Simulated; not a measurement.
# Al2Ag2, a composed functional: a self-consistent calculation at fixed positions

Program: an electronic-structure code (development build), plane waves with its own PAW datasets. The cell matches entry 1546733 of the Crystallography Open Database, at 1.017 times its volume per atom.

## Input

Lengths are in Å, energies in eV and positions fractional. Keys for the starting density, mixing and convergence are left out.

```yaml
crystal:
  lattice:
    - [2.99217, 0.0, 0.0]
    - [-1.496085, 2.591308, 0.0]
    - [-1.496085, 0.863769, 9.011695]
  atoms:
    - { symbol: Al, position: [0.37457, 0.62543, 0.12371] }
    - { symbol: Al, position: [0.62543, 0.37457, 0.87629] }
    - { symbol: Ag, position: [0.8782, 0.1218, 0.6346] }
    - { symbol: Ag, position: [0.1218, 0.8782, 0.3654] }
kpoints:
  mp_grid: { grid: [5, 5, 1], shift: [0, 0, 0] }
magnetization:
  spin_polarized: false
scf:
  occupations: { method: fermi_dirac, width: 0.0122 }
hamiltonian:
  pseudopotentials: { kind: paw }
  xc: { exchange: pbesol, correlation: pbesol, exx: { coeff: 0.344 } }
basis:
  ecutwfc: 420
```

## Result

The hybrid ran on the mesh above. Its free energy and density were then corrected to a 7×7×2 mesh, by adding the change that a PBEsol run showed between the two meshes.

- Free energy: -16165.8875 eV per cell, -4041.4719 eV per atom (its zero depends on the PAW datasets)
- Valence electrons: 44
- k-points at the start of the run: 9
- Spin: not polarised

Electrons near each atom are the smooth valence density's integral over a sphere (radii in Å: Al 1.40, Ag 1.40). The spheres may overlap, only waves up to 11 Å⁻¹ are summed, and the values aren't ionic charges.

| Atom | Electrons |
|---|---|
| Al 1 | 2.03 |
| Al 2 | 2.03 |
| Ag 3 | 18.12 |
| Ag 4 | 18.12 |

Long-wave Fourier components of the smooth valence density, as its integral over the cell times exp(-iG·r), in electrons:

| h k l | d, Å | Re | Im |
|---|---|---|---|
| 0 0 1 | 9.012 | -20.4 | 0.00 |
| 0 0 2 | 4.506 | -3.70 | 0.00 |
| 0 0 3 | 3.004 | 20.2 | 0.00 |
| 0 1 0 | 2.579 | 15.9 | 0.00 |
| 1 0 0 | 2.579 | 15.9 | 0.00 |
| 1 -1 -1 | 2.579 | 15.9 | 0.00 |
| 0 1 1 | 2.545 | 0.91 | 0.00 |
| 1 0 -1 | 2.545 | 0.91 | 0.00 |
| 1 -1 0 | 2.545 | 0.91 | 0.00 |
| 0 1 -1 | 2.420 | -21.0 | 0.00 |
| 1 0 1 | 2.420 | -21.0 | 0.00 |
| 1 -1 -2 | 2.420 | -21.0 | 0.00 |
| 0 1 2 | 2.337 | -15.7 | 0.00 |
| 1 0 -2 | 2.337 | -15.7 | 0.00 |

This state isn't known to be the ground state.
